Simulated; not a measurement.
# GdAl2Ga2, a composed functional: a self-consistent calculation at fixed positions

Program: an electronic-structure code (development build), plane waves with its own PAW datasets. The cell is a known structure type with other elements put in, then strained and with its atoms displaced. It was generated, and needn't be a real material.

## Input

Lengths are in Å, energies in eV and positions fractional. Keys for the starting density, mixing and convergence are left out.

```yaml
crystal:
  lattice:
    - [2.125832, 3.667827, 0.010098]
    - [-2.126193, 3.668035, -0.008216]
    - [0.029043, 0.001723, 6.812502]
  atoms:
    - { symbol: Gd, position: [0.015969, 0.001413, 0.002949], spin: 7.0 }
    - { symbol: Al, position: [0.393642, 0.302828, 0.647652] }
    - { symbol: Al, position: [0.62776, 0.705523, 0.365019] }
    - { symbol: Ga, position: [0.315109, 0.400403, 0.256444] }
    - { symbol: Ga, position: [0.704982, 0.661298, 0.745154] }
kpoints:
  mp_grid: { grid: [5, 5, 3], shift: [0, 0, 0] }
magnetization:
  spin_polarized: true
scf:
  occupations: { method: gaussian, width: 0.0461 }
hamiltonian:
  pseudopotentials: { kind: paw }
  xc:
    exchange: pbe
    correlation: pbe
    exx: { coeff: 0.408, omega: 0.301 }
basis:
  ecutwfc: 420
```

## Result

- Free energy: -17981.8784 eV per cell, -3596.3757 eV per atom (its zero depends on the PAW datasets)
- Energy extrapolated to zero smearing: -17981.8777 eV per cell
- Valence electrons: 50
- k-points at the start of the run: 38
- Spin: collinear
- Total spin moment of the cell: about 7.3 μB

Electrons near each atom are the smooth valence density's integral over a sphere (radii in Å: Gd 1.40, Al 1.40, Ga 1.40). The spheres may overlap, only waves up to 11 Å⁻¹ are summed, and the values aren't ionic charges. The spin moments are the program's own, from other spheres that don't overlap.

| Atom | Electrons | Spin moment, μB |
|---|---|---|
| Gd 1 | 15.63 | 7.10 |
| Al 2 | 2.12 | -0.01 |
| Al 3 | 2.12 | -0.01 |
| Ga 4 | 12.28 | 0.01 |
| Ga 5 | 12.30 | 0.01 |

Long-wave Fourier components of the smooth valence density, as its integral over the cell times exp(-iG·r), in electrons:

| h k l | d, Å | Re | Im |
|---|---|---|---|
| 0 0 1 | 6.812 | 12.2 | -0.18 |
| 0 1 0 | 3.679 | -2.06 | 2.59 |
| 1 0 0 | 3.679 | 3.73 | -0.68 |
| 1 1 0 | 3.668 | 2.26 | 1.11 |
| 0 0 2 | 3.406 | -8.38 | -0.20 |
| 1 0 1 | 3.247 | -5.47 | -0.25 |
| 0 1 -1 | 3.247 | 24.3 | -2.61 |
| 1 1 1 | 3.230 | 26.8 | -5.79 |
| 1 1 -1 | 3.229 | -3.93 | 3.11 |
| 0 1 1 | 3.227 | -1.00 | 2.27 |
| 1 0 -1 | 3.226 | 28.9 | -1.94 |
| 1 0 2 | 2.509 | 15.1 | -1.66 |
| 0 1 -2 | 2.508 | 19.0 | -1.65 |
| 1 1 2 | 2.497 | 14.9 | -2.98 |

This state isn't known to be the ground state.
